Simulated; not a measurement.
# Cl5FeGe, a composed functional: a self-consistent calculation at fixed positions

Program: an electronic-structure code (development build), plane waves with its own PAW datasets. The cell is a crystal's, with a point defect. It was generated, and needn't be a real material.

## Input

Lengths are in Å, energies in eV and positions fractional. Keys for the starting density, mixing and convergence are left out.

```yaml
crystal:
  lattice:
    - [6.543774, -0.096164, -0.047466]
    - [-3.355168, 5.595699, 0.016077]
    - [-3.341868, 1.889424, 5.796143]
  atoms:
    - { symbol: Cl, position: [0.394354, 0.969509, 0.232566] }
    - { symbol: Cl, position: [0.003075, 0.153343, 0.261284] }
    - { symbol: Cl, position: [0.820406, 0.61685, 0.235612] }
    - { symbol: Cl, position: [0.982025, 0.810345, 0.741065] }
    - { symbol: Cl, position: [0.224002, 0.46167, 0.727824] }
    - { symbol: Fe, position: [0.515381, 0.540675, 0.493027] }
    - { symbol: Ge, position: [0.003875, 0.987328, 0.99639] }
kpoints:
  mp_grid: { grid: [4, 4, 3], shift: [0.0, 0.5, 0.5] }
magnetization:
  spin_polarized: false
scf:
  occupations: { method: fermi_dirac, width: 0.0436 }
  lower_state_search: "off"
hamiltonian:
  pseudopotentials: { kind: paw }
  xc:
    exchange: { pbe: { weight: 1.0, kappa: 0.851, mu: 0.2016 } }
    correlation: pbesol
basis:
  ecutwfc: 420
```

## Result

- Free energy: -14165.8211 eV per cell, -2023.6887 eV per atom (its zero depends on the PAW datasets)
- Energy extrapolated to zero smearing: -14165.7721 eV per cell
- Valence electrons: 65
- k-points at the start of the run: 24
- Spin: not polarised

Electrons near each atom are the smooth valence density's integral over a sphere (radii in Å: Cl 1.28, Fe 1.40, Ge 1.40). The spheres may overlap, only waves up to 11 Å⁻¹ are summed, and the values aren't ionic charges.

| Atom | Electrons |
|---|---|
| Cl 1 | 6.16 |
| Cl 2 | 6.09 |
| Cl 3 | 6.17 |
| Cl 4 | 6.10 |
| Cl 5 | 6.05 |
| Fe 6 | 14.64 |
| Ge 7 | 12.74 |

Long-wave Fourier components of the smooth valence density, as its integral over the cell times exp(-iG·r), in electrons:

| h k l | d, Å | Re | Im |
|---|---|---|---|
| 0 0 1 | 5.774 | -2.33 | -6.23 |
| 1 -1 -1 | 5.440 | 1.16 | -8.01 |
| 0 1 0 | 5.286 | -0.50 | 8.58 |
| 1 0 0 | 5.275 | 8.21 | -2.45 |
| 1 -1 0 | 4.742 | 27.7 | -1.54 |
| 1 0 -1 | 4.710 | 17.7 | -4.28 |
| 0 1 1 | 4.664 | 21.5 | -8.51 |
| 1 -1 -2 | 3.469 | 20.6 | 0.80 |
| 0 1 -1 | 3.418 | 24.7 | 3.22 |
| 1 0 1 | 3.394 | 25.9 | 2.09 |
| 2 -1 -1 | 3.271 | 12.5 | 0.74 |
| 1 -2 -1 | 3.260 | 9.28 | -1.74 |
| 1 1 0 | 3.178 | 16.4 | -3.93 |
| 1 0 -2 | 2.959 | -7.09 | 3.08 |

This state isn't known to be the ground state.
